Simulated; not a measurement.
# P2Tl2O8, a composed functional: a self-consistent calculation at fixed positions

Program: an electronic-structure code (development build), plane waves with its own PAW datasets. The cell is strained, with displaced atoms. It was generated, and needn't be a real material.

## Input

Lengths are in Å, energies in eV and positions fractional. Keys for the starting density, mixing and convergence are left out.

```yaml
crystal:
  lattice:
    - [2.700713, 4.016704, -0.01293]
    - [2.724281, -4.032578, -0.004578]
    - [0.022947, 0.007373, -7.124911]
  atoms:
    - { symbol: P, position: [0.352285, 0.649762, 0.729771] }
    - { symbol: P, position: [0.6567, 0.367627, 0.241247] }
    - { symbol: Tl, position: [0.984362, 0.999752, 0.988919] }
    - { symbol: Tl, position: [0.013832, 0.006574, 0.515415] }
    - { symbol: O, position: [0.694642, 0.778847, 0.74368] }
    - { symbol: O, position: [0.319624, 0.223041, 0.246879] }
    - { symbol: O, position: [0.780002, 0.73212, 0.251166] }
    - { symbol: O, position: [0.253513, 0.328733, 0.757872] }
    - { symbol: O, position: [0.251465, 0.737718, 0.941758] }
    - { symbol: O, position: [0.756073, 0.218544, 0.425261] }
    - { symbol: O, position: [0.731423, 0.2347, 0.056958] }
    - { symbol: O, position: [0.272819, 0.759101, 0.576778] }
kpoints:
  mp_grid: { grid: [4, 4, 3], shift: [0.5, 0.5, 0.5] }
magnetization:
  spin_polarized: false
scf:
  occupations: { method: fermi_dirac }
  lower_state_search: "off"
hamiltonian:
  pseudopotentials: { kind: paw }
  xc: { exchange: { rpw86: 0.71, pbe: 0.29 }, correlation: pbe }
basis:
  ecutwfc: 420
```

## Result

- Free energy: -29102.9223 eV per cell, -2425.2435 eV per atom (its zero depends on the PAW datasets)
- Energy extrapolated to zero smearing: -29102.9222 eV per cell
- Valence electrons: 84
- k-points at the start of the run: 24
- Spin: not polarised

Electrons near each atom are the smooth valence density's integral over a sphere (radii in Å: P 1.39, Tl 1.40, O 0.95). The spheres may overlap, only waves up to 11 Å⁻¹ are summed, and the values aren't ionic charges.

| Atom | Electrons |
|---|---|
| P 1 | 10.77 |
| P 2 | 8.65 |
| Tl 3 | 11.33 |
| Tl 4 | 11.37 |
| O 5 | 5.93 |
| O 6 | 5.90 |
| O 7 | 5.77 |
| O 8 | 5.98 |
| O 9 | 5.73 |
| O 10 | 5.82 |
| O 11 | 5.89 |
| O 12 | 6.16 |

Long-wave Fourier components of the smooth valence density, as its integral over the cell times exp(-iG·r), in electrons:

| h k l | d, Å | Re | Im |
|---|---|---|---|
| 0 0 1 | 7.125 | 0.48 | 1.90 |
| 0 1 0 | 4.511 | 15.3 | 0.52 |
| 1 0 0 | 4.486 | 10.8 | 0.23 |
| 1 -1 0 | 4.025 | 13.6 | 2.91 |
| 0 1 1 | 3.818 | -13.2 | -1.41 |
| 1 0 1 | 3.808 | 12.5 | 1.61 |
| 0 1 -1 | 3.804 | 11.0 | 0.32 |
| 1 0 -1 | 3.785 | -12.5 | 0.75 |
| 0 0 2 | 3.562 | 5.04 | -1.21 |
| 1 -1 1 | 3.507 | -13.1 | 0.56 |
| 1 -1 -1 | 3.501 | 12.1 | -1.36 |
| 0 1 2 | 2.801 | 17.8 | -1.27 |
| 1 0 2 | 2.799 | 14.8 | 1.23 |
| 0 1 -2 | 2.790 | 13.9 | -0.53 |

This state isn't known to be the ground state.
